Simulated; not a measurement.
# K3BeF6, r2SCAN: a self-consistent calculation at fixed positions

Program: an electronic-structure code (development build), plane waves with its own PAW datasets. The cell is a known structure type with other elements put in, at an estimated volume. It was generated, and needn't be a real material.

## Input

Lengths are in Å, energies in eV and positions fractional. Keys for the starting density, mixing and convergence are left out.

```yaml
crystal:
  lattice:
    - [0.0, 4.234691, 4.234691]
    - [4.234691, 0.0, 4.234691]
    - [4.234691, 4.234691, 0.0]
  atoms:
    - { symbol: K, position: [0.25, 0.25, 0.25] }
    - { symbol: K, position: [0.75, 0.75, 0.75] }
    - { symbol: K, position: [0.0, 0.0, 0.0] }
    - { symbol: Be, position: [0.5, 0.5, 0.5] }
    - { symbol: F, position: [0.7098, 0.2902, 0.2902] }
    - { symbol: F, position: [0.2902, 0.7098, 0.2902] }
    - { symbol: F, position: [0.2902, 0.7098, 0.7098] }
    - { symbol: F, position: [0.7098, 0.2902, 0.7098] }
    - { symbol: F, position: [0.2902, 0.2902, 0.7098] }
    - { symbol: F, position: [0.7098, 0.7098, 0.2902] }
kpoints:
  mp_grid: { grid: [4, 4, 4], shift: [0.0, 0.0, 0.0] }
magnetization:
  spin_polarized: false
scf:
  occupations: { method: fermi_dirac }
  lower_state_search: "off"
hamiltonian:
  pseudopotentials: { kind: paw }
  xc: r2scan
total_charge: -1
basis:
  ecutwfc: 500
```

## Result

- Free energy: -9588.0533 eV per cell, -958.8053 eV per atom (its zero depends on the PAW datasets)
- Energy extrapolated to zero smearing: -9588.0533 eV per cell
- Valence electrons: 72
- k-points at the start of the run: 8
- Spin: not polarised

Electrons near each atom are the smooth valence density's integral over a sphere (radii in Å: K 1.40, Be 1.31, F 0.96). The spheres may overlap, only waves up to 11 Å⁻¹ are summed, and the values aren't ionic charges.

| Atom | Electrons |
|---|---|
| K 1 | 7.81 |
| K 2 | 7.81 |
| K 3 | 8.00 |
| Be 4 | 3.45 |
| F 5 | 6.77 |
| F 6 | 6.77 |
| F 7 | 6.77 |
| F 8 | 6.77 |
| F 9 | 6.77 |
| F 10 | 6.77 |

Long-wave Fourier components of the smooth valence density, as its integral over the cell times exp(-iG·r), in electrons:

| h k l | d, Å | Re | Im |
|---|---|---|---|
| 0 0 1 | 4.890 | -3.91 | 0.00 |
| 0 1 0 | 4.890 | -3.91 | 0.00 |
| 1 0 0 | 4.890 | -3.91 | 0.00 |
| 1 1 1 | 4.890 | -3.91 | 0.00 |
| 0 1 1 | 4.235 | 8.83 | 0.00 |
| 1 0 1 | 4.235 | 8.83 | 0.00 |
| 1 1 0 | 4.235 | 8.83 | 0.00 |
| 0 1 -1 | 2.994 | 7.12 | 0.00 |
| 1 0 -1 | 2.994 | 7.12 | 0.00 |
| 1 1 2 | 2.994 | 7.12 | 0.00 |
| 1 2 1 | 2.994 | 7.12 | 0.00 |
| 1 -1 0 | 2.994 | 7.12 | 0.00 |
| 2 1 1 | 2.994 | 7.12 | 0.00 |
| 0 1 2 | 2.554 | 6.00 | 0.00 |

This state isn't known to be the ground state.
